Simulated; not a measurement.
# F6TiVRb2, r2SCAN: a self-consistent calculation at fixed positions

Program: an electronic-structure code (development build), plane waves with its own PAW datasets. The cell is a known structure type with other elements put in, then strained and with its atoms displaced. It was generated, and needn't be a real material.

## Input

Lengths are in Å, energies in eV and positions fractional. Keys for the starting density, mixing and convergence are left out.

```yaml
crystal:
  lattice:
    - [-0.114198, 4.1417, 4.1224]
    - [4.202743, -0.0763, 4.084502]
    - [4.147543, 4.048602, -0.0211]
  atoms:
    - { symbol: F, position: [0.79385, 0.242372, 0.190752] }
    - { symbol: F, position: [0.225932, 0.783821, 0.24423] }
    - { symbol: F, position: [0.23624, 0.721997, 0.740055] }
    - { symbol: F, position: [0.734935, 0.204666, 0.786669] }
    - { symbol: F, position: [0.263962, 0.23672, 0.699135] }
    - { symbol: F, position: [0.722173, 0.80711, 0.246125] }
    - { symbol: Ti, position: [0.534679, 0.484191, 0.492706] }
    - { symbol: V, position: [0.99173, 0.003282, 0.972481] }
    - { symbol: Rb, position: [0.266998, 0.23342, 0.260164] }
    - { symbol: Rb, position: [0.709421, 0.736674, 0.81394] }
kpoints:
  mp_grid: { grid: [4, 4, 4], shift: [0.5, 0.0, 0.0] }
magnetization:
  spin_polarized: false
scf:
  occupations: { method: fermi_dirac }
  lower_state_search: "off"
hamiltonian:
  pseudopotentials: { kind: paw }
  xc: r2scan
basis:
  ecutwfc: 500
```

## Result

- Free energy: -16844.9887 eV per cell, -1684.4989 eV per atom (its zero depends on the PAW datasets)
- Energy extrapolated to zero smearing: -16844.7793 eV per cell
- Valence electrons: 85
- k-points at the start of the run: 32
- Spin: not polarised

Electrons near each atom are the smooth valence density's integral over a sphere (radii in Å: F 0.96, Ti 1.40, V 1.40, Rb 1.40). The spheres may overlap, only waves up to 11 Å⁻¹ are summed, and the values aren't ionic charges.

| Atom | Electrons |
|---|---|
| F 1 | 6.77 |
| F 2 | 6.74 |
| F 3 | 6.75 |
| F 4 | 6.81 |
| F 5 | 6.76 |
| F 6 | 6.78 |
| Ti 7 | 10.91 |
| V 8 | 12.81 |
| Rb 9 | 7.52 |
| Rb 10 | 7.53 |

Long-wave Fourier components of the smooth valence density, as its integral over the cell times exp(-iG·r), in electrons:

| h k l | d, Å | Re | Im |
|---|---|---|---|
| 1 0 0 | 4.895 | -0.02 | 2.09 |
| 0 1 0 | 4.836 | 6.42 | -1.46 |
| 0 0 1 | 4.753 | 4.78 | 0.79 |
| 1 1 1 | 4.722 | 1.68 | 2.63 |
| 0 1 1 | 4.229 | 19.7 | -0.01 |
| 1 0 1 | 4.131 | 19.4 | 6.40 |
| 1 1 0 | 4.114 | 19.3 | 0.68 |
| 1 -1 0 | 3.017 | 12.5 | 1.34 |
| 1 0 -1 | 2.970 | 13.0 | 6.37 |
| 1 2 1 | 2.928 | 13.7 | -0.16 |
| 2 1 1 | 2.920 | 11.7 | -1.75 |
| 0 1 -1 | 2.909 | 12.9 | 2.20 |
| 1 1 2 | 2.897 | 11.4 | -1.35 |
| 1 -1 -1 | 2.578 | -2.22 | 3.41 |

This state isn't known to be the ground state.
